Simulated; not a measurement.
# AlNaSi, PBE: a self-consistent calculation at fixed positions

Program: an electronic-structure code (development build), plane waves with its own PAW datasets. The cell is a known structure type with other elements put in, then strained and with its atoms displaced. It was generated, and needn't be a real material.

## Input

Lengths are in Å, energies in eV and positions fractional. Keys for the starting density, mixing and convergence are left out.

```yaml
crystal:
  lattice:
    - [0.026199, 3.191868, 3.288721]
    - [3.23052, -0.029946, 3.344865]
    - [3.238969, 3.256461, -0.038394]
  atoms:
    - { symbol: Al, position: [0.008811, 0.026604, 0.992284] }
    - { symbol: Na, position: [0.482171, 0.510389, 0.501979] }
    - { symbol: Si, position: [0.265445, 0.246584, 0.236114] }
kpoints:
  mp_grid: { grid: [5, 5, 5], shift: [0.0, 0.5, 0.0] }
magnetization:
  spin_polarized: false
scf:
  occupations: { method: fermi_dirac, width: 0.0363 }
  lower_state_search: "off"
hamiltonian:
  pseudopotentials: { kind: paw }
  xc: pbe
basis:
  ecutwfc: 420
```

## Result

- Free energy: -2659.3325 eV per cell, -886.4442 eV per atom (its zero depends on the PAW datasets)
- Energy extrapolated to zero smearing: -2659.3325 eV per cell
- Valence electrons: 16
- k-points at the start of the run: 63
- Spin: not polarised

Electrons near each atom are the smooth valence density's integral over a sphere (radii in Å: Al 1.40, Na 1.40, Si 1.40). The spheres may overlap, only waves up to 11 Å⁻¹ are summed, and the values aren't ionic charges.

| Atom | Electrons |
|---|---|
| Al 1 | 1.79 |
| Na 2 | 8.40 |
| Si 3 | 3.12 |

Long-wave Fourier components of the smooth valence density, as the integral over the cell of the density times exp(-iG·r), in electrons:

| h k l | d, Å | Re | Im |
|---|---|---|---|
| 0 0 1 | 3.812 | -6.05 | -1.73 |
| 0 1 0 | 3.798 | -6.18 | -1.54 |
| 1 1 1 | 3.754 | -6.24 | 1.43 |
| 1 0 0 | 3.713 | -6.36 | -2.64 |
| 1 1 0 | 3.335 | 6.16 | 0.29 |
| 1 0 1 | 3.238 | 6.11 | 0.69 |
| 0 1 1 | 3.221 | 6.12 | -0.74 |
| 0 1 -1 | 2.357 | 6.26 | -0.34 |
| 1 2 1 | 2.324 | 6.15 | -0.19 |
| 1 0 -1 | 2.311 | 6.05 | 0.69 |
| 1 1 2 | 2.296 | 6.03 | 0.14 |
| 2 1 1 | 2.290 | 5.94 | 0.84 |
| 1 -1 0 | 2.272 | 5.93 | 1.00 |
| 1 2 0 | 2.016 | -5.51 | 0.08 |

This state isn't known to be the ground state.
